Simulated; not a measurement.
# Zr2Tl4, PBE: a self-consistent calculation at fixed positions

Program: an electronic-structure code (development build), plane waves with its own PAW datasets. The cell is a known structure type with other elements put in, at an estimated volume. It was generated, and needn't be a real material.

## Input

Lengths are in Å, energies in eV and positions fractional. Keys for the starting density, mixing and convergence are left out.

```yaml
crystal:
  lattice:
    - [0.0, 4.381677, 4.381677]
    - [4.381677, 0.0, 4.381677]
    - [4.381677, 4.381677, 0.0]
  atoms:
    - { symbol: Zr, position: [0.0, 0.0, 0.0] }
    - { symbol: Zr, position: [0.25, 0.25, 0.25] }
    - { symbol: Tl, position: [0.625, 0.625, 0.625] }
    - { symbol: Tl, position: [0.125, 0.625, 0.625] }
    - { symbol: Tl, position: [0.625, 0.625, 0.125] }
    - { symbol: Tl, position: [0.625, 0.125, 0.625] }
kpoints:
  mp_grid: { grid: [4, 4, 4], shift: [0.0, 0.0, 0.0] }
magnetization:
  spin_polarized: false
scf:
  occupations: { method: fermi_dirac }
  lower_state_search: "off"
hamiltonian:
  pseudopotentials: { kind: paw }
  xc: pbe
basis:
  ecutwfc: 420
```

## Result

- Free energy: -54141.6486 eV per cell, -9023.6081 eV per atom (its zero depends on the PAW datasets)
- Energy extrapolated to zero smearing: -54141.5801 eV per cell
- Valence electrons: 76
- k-points at the start of the run: 8
- Spin: not polarised

Electrons near each atom are the smooth valence density's integral over a sphere (radii in Å: Zr 1.40, Tl 1.40). The spheres may overlap, only waves up to 11 Å⁻¹ are summed, and the values aren't ionic charges.

| Atom | Electrons |
|---|---|
| Zr 1 | 9.68 |
| Zr 2 | 9.68 |
| Tl 3 | 11.32 |
| Tl 4 | 11.32 |
| Tl 5 | 11.32 |
| Tl 6 | 11.32 |

Long-wave Fourier components of the smooth valence density, as its integral over the cell times exp(-iG·r), in electrons:

| h k l | d, Å | Re | Im |
|---|---|---|---|
| 0 0 1 | 5.059 | -5.40 | 5.40 |
| 0 1 0 | 5.059 | -5.40 | 5.40 |
| 1 0 0 | 5.059 | -5.40 | 5.40 |
| 1 1 1 | 5.059 | -5.40 | -5.40 |
| 0 1 -1 | 3.098 | 12.0 | 0.00 |
| 1 0 -1 | 3.098 | 12.0 | 0.00 |
| 1 1 2 | 3.098 | 12.0 | 0.00 |
| 1 2 1 | 3.098 | 12.0 | 0.00 |
| 1 -1 0 | 3.098 | 12.0 | 0.00 |
| 2 1 1 | 3.098 | 12.0 | 0.00 |
| 1 1 -1 | 2.642 | 13.3 | -13.3 |
| 1 2 0 | 2.642 | 13.3 | 13.3 |
| 2 1 0 | 2.642 | 13.3 | 13.3 |
| 2 2 1 | 2.642 | 13.3 | -13.3 |

This state isn't known to be the ground state.
